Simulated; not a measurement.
# Ge4Ca4Sr3, a composed functional: a self-consistent calculation at fixed positions

Program: an electronic-structure code (development build), plane waves with its own PAW datasets. The cell is a crystal's, with a point defect. It was generated, and needn't be a real material.

## Input

Lengths are in Å, energies in eV and positions fractional. Keys for the starting density, mixing and convergence are left out.

```yaml
crystal:
  lattice:
    - [8.212174, -0.071019, 0.032422]
    - [-0.043585, 5.116748, 0.111906]
    - [0.037289, 0.209716, 9.290291]
  atoms:
    - { symbol: Ge, position: [0.254609, 0.23749, 0.393345] }
    - { symbol: Ge, position: [0.244796, 0.712394, 0.90422] }
    - { symbol: Ge, position: [0.761444, 0.26485, 0.12809] }
    - { symbol: Ge, position: [0.747797, 0.749715, 0.61524] }
    - { symbol: Ca, position: [0.1362, 0.258854, 0.064331] }
    - { symbol: Ca, position: [0.357706, 0.748474, 0.586486] }
    - { symbol: Ca, position: [0.635549, 0.236498, 0.422417] }
    - { symbol: Ca, position: [0.832803, 0.726636, 0.937383] }
    - { symbol: Sr, position: [0.48849, 0.702564, 0.18033] }
    - { symbol: Sr, position: [0.516687, 0.248634, 0.835306] }
    - { symbol: Sr, position: [0.005206, 0.7616, 0.304505] }
kpoints:
  mp_grid: { grid: [3, 4, 2], shift: [0.0, 0.0, 0.0] }
magnetization:
  spin_polarized: false
scf:
  occupations: { method: fermi_dirac }
  lower_state_search: "off"
hamiltonian:
  pseudopotentials: { kind: paw }
  xc: { exchange: rpbe, correlation: none }
basis:
  ecutwfc: 420
```

## Result

- Free energy: -34732.5388 eV per cell, -3157.5035 eV per atom (its zero depends on the PAW datasets)
- Energy extrapolated to zero smearing: -34732.3660 eV per cell
- Valence electrons: 126
- k-points at the start of the run: 14
- Spin: not polarised

Electrons near each atom are the smooth valence density's integral over a sphere (radii in Å: Ge 1.40, Ca 1.40, Sr 1.40). The spheres may overlap, only waves up to 11 Å⁻¹ are summed, and the values aren't ionic charges.

| Atom | Electrons |
|---|---|
| Ge 1 | 12.78 |
| Ge 2 | 12.84 |
| Ge 3 | 12.92 |
| Ge 4 | 12.70 |
| Ca 5 | 8.45 |
| Ca 6 | 8.40 |
| Ca 7 | 8.43 |
| Ca 8 | 8.40 |
| Sr 9 | 8.02 |
| Sr 10 | 7.99 |
| Sr 11 | 7.99 |

Long-wave Fourier components of the smooth valence density, as its integral over the cell times exp(-iG·r), in electrons:

| h k l | d, Å | Re | Im |
|---|---|---|---|
| 0 0 1 | 9.283 | 6.10 | -10.0 |
| 1 0 0 | 8.211 | -8.95 | 0.71 |
| 1 0 1 | 6.177 | 9.17 | -8.05 |
| 1 0 -1 | 6.125 | 9.89 | 7.83 |
| 0 1 0 | 5.112 | -5.62 | 6.41 |
| 0 0 2 | 4.642 | 13.1 | 3.38 |
| 0 1 1 | 4.565 | -31.9 | -1.63 |
| 0 1 -1 | 4.396 | 18.5 | -0.45 |
| 1 -1 0 | 4.374 | 0.53 | -4.66 |
| 1 1 0 | 4.306 | 1.44 | 6.04 |
| 2 0 0 | 4.106 | -33.9 | -0.59 |
| 1 0 2 | 4.056 | 29.4 | -2.87 |
| 1 0 -2 | 4.026 | -23.4 | -6.23 |
| 1 -1 -1 | 4.009 | -17.1 | 4.01 |

This state isn't known to be the ground state.
